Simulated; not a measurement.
# Nb2O10As2, a composed functional: a self-consistent calculation at fixed positions

Program: an electronic-structure code (development build), plane waves with its own PAW datasets. The cell is a known structure type with other elements put in, at an estimated volume. It was generated, and needn't be a real material.

## Input

Lengths are in Å, energies in eV and positions fractional. Keys for the starting density, mixing and convergence are left out.

```yaml
crystal:
  lattice:
    - [6.51135291, 0.0, 0.0]
    - [0.0, 6.51135291, 0.0]
    - [0.0, 0.0, 4.17984077]
  atoms:
    - { symbol: Nb, position: [0.25, 0.25, 0.7818] }
    - { symbol: Nb, position: [0.75, 0.75, 0.2182] }
    - { symbol: O, position: [0.25, 0.25, 0.2058] }
    - { symbol: O, position: [0.75, 0.75, 0.7942] }
    - { symbol: As, position: [0.25, 0.75, 0.5] }
    - { symbol: As, position: [0.75, 0.25, 0.5] }
    - { symbol: O, position: [0.7694, 0.4443, 0.2866] }
    - { symbol: O, position: [0.0557, 0.7694, 0.2866] }
    - { symbol: O, position: [0.7306, 0.0557, 0.2866] }
    - { symbol: O, position: [0.4443, 0.7306, 0.2866] }
    - { symbol: O, position: [0.2306, 0.5557, 0.7134] }
    - { symbol: O, position: [0.9443, 0.2306, 0.7134] }
    - { symbol: O, position: [0.2694, 0.9443, 0.7134] }
    - { symbol: O, position: [0.5557, 0.2694, 0.7134] }
kpoints:
  mp_grid: { grid: [3, 3, 4], shift: [0.0, 0.0, 0.0] }
magnetization:
  spin_polarized: false
scf:
  occupations: { method: fermi_dirac, width: 0.0108 }
  lower_state_search: "off"
hamiltonian:
  pseudopotentials: { kind: paw }
  xc: { exchange: rpw86, correlation: pbe }
basis:
  ecutwfc: 420
```

## Result

- Free energy: -24691.5304 eV per cell, -1763.6807 eV per atom (its zero depends on the PAW datasets)
- Energy extrapolated to zero smearing: -24691.5304 eV per cell
- Valence electrons: 116
- k-points at the start of the run: 9
- Spin: not polarised

Electrons near each atom are the smooth valence density's integral over a sphere (radii in Å: Nb 1.40, O 0.95, As 1.40). The spheres may overlap, only waves up to 11 Å⁻¹ are summed, and the values aren't ionic charges.

| Atom | Electrons |
|---|---|
| Nb 1 | 11.93 |
| Nb 2 | 11.93 |
| O 3 | 5.73 |
| O 4 | 5.73 |
| As 5 | 19.11 |
| As 6 | 19.11 |
| O 7 | 6.03 |
| O 8 | 6.03 |
| O 9 | 6.03 |
| O 10 | 6.03 |
| O 11 | 6.03 |
| O 12 | 6.03 |
| O 13 | 6.03 |
| O 14 | 6.03 |

Long-wave Fourier components of the smooth valence density, as its integral over the cell times exp(-iG·r), in electrons:

| h k l | d, Å | Re | Im |
|---|---|---|---|
| 1 1 0 | 4.604 | 9.50 | 0.00 |
| 1 -1 0 | 4.604 | -9.50 | 0.00 |
| 0 0 1 | 4.180 | -26.2 | 0.00 |
| 0 1 1 | 3.518 | 17.9 | 0.00 |
| 0 1 -1 | 3.518 | -17.9 | 0.00 |
| 1 0 1 | 3.518 | 17.9 | 0.00 |
| 1 0 -1 | 3.518 | -17.9 | 0.00 |
| 0 2 0 | 3.256 | -47.9 | 0.00 |
| 2 0 0 | 3.256 | -47.9 | 0.00 |
| 1 1 1 | 3.095 | -28.0 | 0.00 |
| 1 1 -1 | 3.095 | -28.0 | 0.00 |
| 1 -1 1 | 3.095 | 28.0 | 0.00 |
| 1 -1 -1 | 3.095 | 28.0 | 0.00 |
| 0 2 1 | 2.568 | 13.9 | 0.00 |

This state isn't known to be the ground state.
